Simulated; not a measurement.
# Se2YTl, PBE: a self-consistent calculation at fixed positions

Program: an electronic-structure code (development build), plane waves with its own PAW datasets. The cell is a known structure type with other elements put in, at an estimated volume. It was generated, and needn't be a real material.

## Input

Lengths are in Å, energies in eV and positions fractional. Keys for the starting density, mixing and convergence are left out.

```yaml
crystal:
  lattice:
    - [2.029805, 3.515718, 0.0]
    - [-2.029805, 3.515718, 0.0]
    - [0.0, -2.343812, 7.578157]
  atoms:
    - { symbol: Se, position: [0.23272, 0.23272, 0.69816] }
    - { symbol: Se, position: [0.76728, 0.76728, 0.30184] }
    - { symbol: "Y", position: [0.5, 0.5, 0.5] }
    - { symbol: Tl, position: [0.0, 0.0, 0.0] }
kpoints:
  mp_grid: { grid: [5, 5, 3], shift: [0.5, 0.5, 0.5] }
magnetization:
  spin_polarized: false
scf:
  occupations: { method: fermi_dirac, width: 0.1198 }
  lower_state_search: "off"
hamiltonian:
  pseudopotentials: { kind: paw }
  xc: pbe
basis:
  ecutwfc: 420
```

## Result

- Free energy: -26236.4037 eV per cell, -6559.1009 eV per atom (its zero depends on the PAW datasets)
- Energy extrapolated to zero smearing: -26236.4034 eV per cell
- Valence electrons: 56
- k-points at the start of the run: 24
- Spin: not polarised

Electrons near each atom are the smooth valence density's integral over a sphere (radii in Å: Se 1.40, Y 1.40, Tl 1.40). The spheres may overlap, only waves up to 11 Å⁻¹ are summed, and the values aren't ionic charges.

| Atom | Electrons |
|---|---|
| Se 1 | 15.16 |
| Se 2 | 15.16 |
| Y 3 | 8.91 |
| Tl 4 | 11.16 |

Long-wave Fourier components of the smooth valence density, as the integral over the cell of the density times exp(-iG·r), in electrons:

| h k l | d, Å | Re | Im |
|---|---|---|---|
| 0 0 1 | 7.578 | -7.54 | 0.00 |
| 0 0 2 | 3.789 | -4.75 | 0.00 |
| 0 1 0 | 3.474 | 4.50 | 0.00 |
| 1 1 -1 | 3.474 | 4.50 | 0.00 |
| 1 0 0 | 3.474 | 4.50 | 0.00 |
| 0 1 -1 | 3.359 | -9.29 | 0.00 |
| 1 1 0 | 3.359 | -9.29 | 0.00 |
| 1 0 -1 | 3.359 | -9.29 | 0.00 |
| 0 1 1 | 2.990 | 31.9 | 0.00 |
| 1 0 1 | 2.990 | 31.9 | 0.00 |
| 1 1 -2 | 2.990 | 31.9 | 0.00 |
| 0 1 -2 | 2.781 | 12.3 | 0.00 |
| 1 0 -2 | 2.781 | 12.3 | 0.00 |
| 1 1 1 | 2.781 | 12.3 | 0.00 |

This state isn't known to be the ground state.
